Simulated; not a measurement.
# F6K2Co, PBE: a self-consistent calculation at fixed positions

Program: an electronic-structure code (development build), plane waves with its own PAW datasets. The cell is a known structure type with other elements put in, at an estimated volume. It was generated, and needn't be a real material.

## Input

Lengths are in Å, energies in eV and positions fractional. Keys for the starting density, mixing and convergence are left out.

```yaml
crystal:
  lattice:
    - [0.0, 4.13386, 4.13386]
    - [4.13386, 0.0, 4.13386]
    - [4.13386, 4.13386, 0.0]
  atoms:
    - { symbol: F, position: [0.805, 0.195, 0.195] }
    - { symbol: F, position: [0.195, 0.805, 0.195] }
    - { symbol: F, position: [0.195, 0.805, 0.805] }
    - { symbol: F, position: [0.805, 0.195, 0.805] }
    - { symbol: F, position: [0.195, 0.195, 0.805] }
    - { symbol: F, position: [0.805, 0.805, 0.195] }
    - { symbol: K, position: [0.25, 0.25, 0.25] }
    - { symbol: K, position: [0.75, 0.75, 0.75] }
    - { symbol: Co, position: [0.0, 0.0, 0.0] }
kpoints:
  mp_grid: { grid: [4, 4, 4], shift: [0.0, 0.0, 0.0] }
magnetization:
  spin_polarized: false
scf:
  occupations: { method: fermi_dirac }
  lower_state_search: "off"
hamiltonian:
  pseudopotentials: { kind: paw }
  xc: pbe
basis:
  ecutwfc: 420
```

## Result

- Free energy: -13052.3835 eV per cell, -1450.2648 eV per atom (its zero depends on the PAW datasets)
- Energy extrapolated to zero smearing: -13052.2518 eV per cell
- Valence electrons: 77
- k-points at the start of the run: 8
- Spin: not polarised

Electrons near each atom are the smooth valence density's integral over a sphere (radii in Å: F 0.96, K 1.40, Co 1.39). The spheres may overlap, only waves up to 11 Å⁻¹ are summed, and the values aren't ionic charges.

| Atom | Electrons |
|---|---|
| F 1 | 6.86 |
| F 2 | 6.86 |
| F 3 | 6.86 |
| F 4 | 6.86 |
| F 5 | 6.86 |
| F 6 | 6.86 |
| K 7 | 7.80 |
| K 8 | 7.80 |
| Co 9 | 23.23 |

Long-wave Fourier components of the smooth valence density, as its integral over the cell times exp(-iG·r), in electrons:

| h k l | d, Å | Re | Im |
|---|---|---|---|
| 0 0 1 | 4.773 | 27.6 | 0.00 |
| 0 1 0 | 4.773 | 27.6 | 0.00 |
| 1 0 0 | 4.773 | 27.6 | 0.00 |
| 1 1 1 | 4.773 | 27.6 | 0.00 |
| 0 1 1 | 4.134 | 16.5 | 0.00 |
| 1 0 1 | 4.134 | 16.5 | 0.00 |
| 1 1 0 | 4.134 | 16.5 | 0.00 |
| 0 1 -1 | 2.923 | 16.1 | 0.00 |
| 1 0 -1 | 2.923 | 16.1 | 0.00 |
| 1 1 2 | 2.923 | 16.1 | 0.00 |
| 1 2 1 | 2.923 | 16.1 | 0.00 |
| 1 -1 0 | 2.923 | 16.1 | 0.00 |
| 2 1 1 | 2.923 | 16.1 | 0.00 |
| 0 1 2 | 2.493 | 9.29 | 0.00 |

This state isn't known to be the ground state.
